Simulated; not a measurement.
# MoLuBa2O6, r2SCAN: a self-consistent calculation at fixed positions

Program: an electronic-structure code (development build), plane waves with its own PAW datasets. The cell is a known structure type with other elements put in, at an estimated volume. It was generated, and needn't be a real material.

## Input

Lengths are in Å, energies in eV and positions fractional. Keys for the starting density, mixing and convergence are left out.

```yaml
crystal:
  lattice:
    - [0.0, 4.17909272, 4.17909272]
    - [4.17909272, 0.0, 4.17909272]
    - [4.17909272, 4.17909272, 0.0]
  atoms:
    - { symbol: Mo, position: [0.0, 0.0, 0.0], spin: 1.0 }
    - { symbol: Lu, position: [0.5, 0.5, 0.5] }
    - { symbol: Ba, position: [0.25, 0.25, 0.25] }
    - { symbol: Ba, position: [0.75, 0.75, 0.75] }
    - { symbol: O, position: [0.763215026, 0.236784974, 0.236784974] }
    - { symbol: O, position: [0.236784974, 0.763215026, 0.763215026] }
    - { symbol: O, position: [0.236784974, 0.763215026, 0.236784974] }
    - { symbol: O, position: [0.763215026, 0.236784974, 0.763215026] }
    - { symbol: O, position: [0.236784974, 0.236784974, 0.763215026] }
    - { symbol: O, position: [0.763215026, 0.763215026, 0.236784974] }
kpoints:
  mp_grid: { grid: [4, 4, 4], shift: [0.0, 0.0, 0.0] }
magnetization:
  spin_polarized: true
scf:
  occupations: { method: fermi_dirac, width: 0.0454 }
hamiltonian:
  pseudopotentials: { kind: paw }
  xc: r2scan
basis:
  ecutwfc: 500
```

## Result

- Free energy: -35067.0054 eV per cell, -3506.7005 eV per atom (its zero depends on the PAW datasets)
- Energy extrapolated to zero smearing: -35066.9961 eV per cell
- Valence electrons: 95
- k-points at the start of the run: 8
- Spin: collinear
- Total spin moment of the cell: about 1.0 μB

Electrons near each atom are the smooth valence density's integral over a sphere (radii in Å: Mo 1.40, Lu 1.40, Ba 1.40, O 0.95). The spheres may overlap, only waves up to 11 Å⁻¹ are summed, and the values aren't ionic charges. The spin moments are the program's own, from other spheres that don't overlap.

| Atom | Electrons | Spin moment, μB |
|---|---|---|
| Mo 1 | 13.28 | 0.54 |
| Lu 2 | 23.22 | 0.01 |
| Ba 3 | 7.35 | 0.01 |
| Ba 4 | 7.35 | 0.01 |
| O 5 | 5.74 | 0.00 |
| O 6 | 5.74 | 0.00 |
| O 7 | 5.74 | 0.00 |
| O 8 | 5.74 | 0.00 |
| O 9 | 5.74 | 0.00 |
| O 10 | 5.74 | 0.00 |

Long-wave Fourier components of the smooth valence density, as its integral over the cell times exp(-iG·r), in electrons:

| h k l | d, Å | Re | Im |
|---|---|---|---|
| 0 0 1 | 4.826 | -7.73 | 0.00 |
| 0 1 0 | 4.826 | -7.73 | 0.00 |
| 1 0 0 | 4.826 | -7.73 | 0.00 |
| 1 1 1 | 4.826 | -7.73 | 0.00 |
| 0 1 1 | 4.179 | 29.6 | 0.00 |
| 1 0 1 | 4.179 | 29.6 | 0.00 |
| 1 1 0 | 4.179 | 29.6 | 0.00 |
| 0 1 -1 | 2.955 | 22.3 | 0.00 |
| 1 0 -1 | 2.955 | 22.3 | 0.00 |
| 1 1 2 | 2.955 | 22.3 | 0.00 |
| 1 2 1 | 2.955 | 22.3 | 0.00 |
| 1 -1 0 | 2.955 | 22.3 | 0.00 |
| 2 1 1 | 2.955 | 22.3 | 0.00 |
| 0 1 2 | 2.520 | -9.91 | 0.00 |

This state isn't known to be the ground state.
